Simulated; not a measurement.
# Pt2LaAl3Ag3SI, r2SCAN: a self-consistent calculation at fixed positions

Program: an electronic-structure code (development build), plane waves with its own PAW datasets. The cell is a stack of two films. It was generated, and needn't be a real material.

## Input

Lengths are in Å, energies in eV and positions fractional. Keys for the starting density, mixing and convergence are left out.

```yaml
crystal:
  lattice:
    - [4.491936, -0.001855, 0.002565]
    - [0.002117, -5.052265, 1.5e-05]
    - [0.005587, -2.9e-05, 9.83039]
  atoms:
    - { symbol: Pt, position: [0.814774, 0.51678, 0.391385] }
    - { symbol: Pt, position: [0.806961, 0.008151, 0.246063] }
    - { symbol: La, position: [0.804381, 0.543108, 0.095243] }
    - { symbol: Al, position: [0.312449, 0.01382, 0.080731] }
    - { symbol: Al, position: [0.323756, 0.280665, 0.319968] }
    - { symbol: Al, position: [0.313843, 0.780421, 0.320522] }
    - { symbol: Ag, position: [0.985255, 0.716934, 0.853923] }
    - { symbol: Ag, position: [0.979872, 0.225406, 0.598343] }
    - { symbol: Ag, position: [0.47878, 0.700919, 0.617159] }
    - { symbol: S, position: [0.966598, 0.682688, 0.62143] }
    - { symbol: I, position: [0.491417, 0.225245, 0.86117] }
kpoints:
  mp_grid: { grid: [4, 4, 2], shift: [0.0, 0.0, 0.0] }
magnetization:
  spin_polarized: false
scf:
  occupations: { method: fermi_dirac }
  lower_state_search: "off"
hamiltonian:
  pseudopotentials: { kind: paw }
  xc: r2scan
basis:
  ecutwfc: 500
```

## Result

- Free energy: -64207.0519 eV per cell, -5837.0047 eV per atom (its zero depends on the PAW datasets)
- Energy extrapolated to zero smearing: -64206.9936 eV per cell
- Valence electrons: 136
- k-points at the start of the run: 20
- Spin: not polarised

Electrons near each atom are the smooth valence density's integral over a sphere (radii in Å: Pt 1.40, La 1.40, Al 1.40, Ag 1.40, S 1.32, I 1.40). The spheres may overlap, only waves up to 11 Å⁻¹ are summed, and the values aren't ionic charges.

| Atom | Electrons |
|---|---|
| Pt 1 | 17.20 |
| Pt 2 | 17.16 |
| La 3 | 8.40 |
| Al 4 | 2.18 |
| Al 5 | 2.29 |
| Al 6 | 2.33 |
| Ag 7 | 18.23 |
| Ag 8 | 18.11 |
| Ag 9 | 18.33 |
| S 10 | 5.89 |
| I 11 | 15.19 |

Long-wave Fourier components of the smooth valence density, as its integral over the cell times exp(-iG·r), in electrons:

| h k l | d, Å | Re | Im |
|---|---|---|---|
| 0 0 1 | 9.830 | -15.6 | 13.8 |
| 0 1 0 | 5.052 | -10.9 | 8.44 |
| 0 0 2 | 4.915 | -9.94 | 1.53 |
| 0 1 1 | 4.494 | 4.74 | -6.23 |
| 0 1 -1 | 4.494 | 14.1 | 6.38 |
| 1 0 0 | 4.492 | 17.7 | 30.4 |
| 1 0 1 | 4.087 | 15.4 | -9.54 |
| 1 0 -1 | 4.084 | -25.5 | -0.36 |
| 0 1 2 | 3.523 | -14.4 | -9.79 |
| 0 1 -2 | 3.523 | -16.5 | 3.08 |
| 1 1 0 | 3.358 | -2.64 | -2.94 |
| 1 -1 0 | 3.356 | -1.13 | -6.08 |
| 1 0 2 | 3.318 | -6.48 | -4.01 |
| 1 0 -2 | 3.314 | 4.97 | -9.13 |

This state isn't known to be the ground state.
